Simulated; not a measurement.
# Sb4Se3, r2SCAN: a self-consistent calculation at fixed positions

Program: an electronic-structure code (development build), plane waves with its own PAW datasets. The cell is a known structure type with other elements put in, then strained and with its atoms displaced. It was generated, and needn't be a real material.

## Input

Lengths are in Å, energies in eV and positions fractional. Keys for the starting density, mixing and convergence are left out.

```yaml
crystal:
  lattice:
    - [4.155282, -0.008666, -0.011619]
    - [-2.085146, 3.595654, 0.016967]
    - [-2.116424, 1.241667, 12.892589]
  atoms:
    - { symbol: Sb, position: [0.138243, 0.848632, 0.428953] }
    - { symbol: Sb, position: [0.848241, 0.169624, 0.566757] }
    - { symbol: Sb, position: [0.304583, 0.702388, 0.860276] }
    - { symbol: Sb, position: [0.716801, 0.270473, 0.140319] }
    - { symbol: Se, position: [0.422847, 0.584109, 0.245164] }
    - { symbol: Se, position: [0.611225, 0.406338, 0.749517] }
    - { symbol: Se, position: [0.99524, 0.992231, 0.002283] }
kpoints:
  mp_grid: { grid: [5, 5, 2], shift: [0.0, 0.0, 0.5] }
magnetization:
  spin_polarized: false
scf:
  occupations: { method: fermi_dirac, width: 0.018 }
  lower_state_search: "off"
hamiltonian:
  pseudopotentials: { kind: paw }
  xc: r2scan
basis:
  ecutwfc: 500
```

## Result

- Free energy: -42431.7520 eV per cell, -6061.6789 eV per atom (its zero depends on the PAW datasets)
- Energy extrapolated to zero smearing: -42431.7520 eV per cell
- Valence electrons: 108
- k-points at the start of the run: 25
- Spin: not polarised

Electrons near each atom are the smooth valence density's integral over a sphere (radii in Å: Sb 1.40, Se 1.40). The spheres may overlap, only waves up to 11 Å⁻¹ are summed, and the values aren't ionic charges.

| Atom | Electrons |
|---|---|
| Sb 1 | 12.98 |
| Sb 2 | 12.98 |
| Sb 3 | 12.90 |
| Sb 4 | 12.93 |
| Se 5 | 15.00 |
| Se 6 | 14.97 |
| Se 7 | 14.97 |

Long-wave Fourier components of the smooth valence density, as its integral over the cell times exp(-iG·r), in electrons:

| h k l | d, Å | Re | Im |
|---|---|---|---|
| 0 0 1 | 12.883 | 8.16 | -0.60 |
| 0 0 2 | 6.441 | -2.35 | -0.91 |
| 0 0 3 | 4.294 | -13.5 | -0.76 |
| 1 -1 -1 | 3.590 | 0.66 | 5.11 |
| 1 0 0 | 3.574 | -0.90 | 3.37 |
| 0 1 0 | 3.574 | -1.86 | -0.99 |
| 1 -1 0 | 3.537 | -2.46 | 0.42 |
| 0 1 1 | 3.535 | 4.16 | -0.35 |
| 1 0 -1 | 3.531 | 2.30 | -0.03 |
| 1 -1 -2 | 3.385 | -4.51 | -1.27 |
| 1 0 1 | 3.364 | -7.86 | -0.32 |
| 0 1 -1 | 3.359 | -5.41 | 2.72 |
| 0 1 2 | 3.265 | 8.34 | 0.24 |
| 1 0 -2 | 3.258 | 10.0 | -1.03 |

This state isn't known to be the ground state.
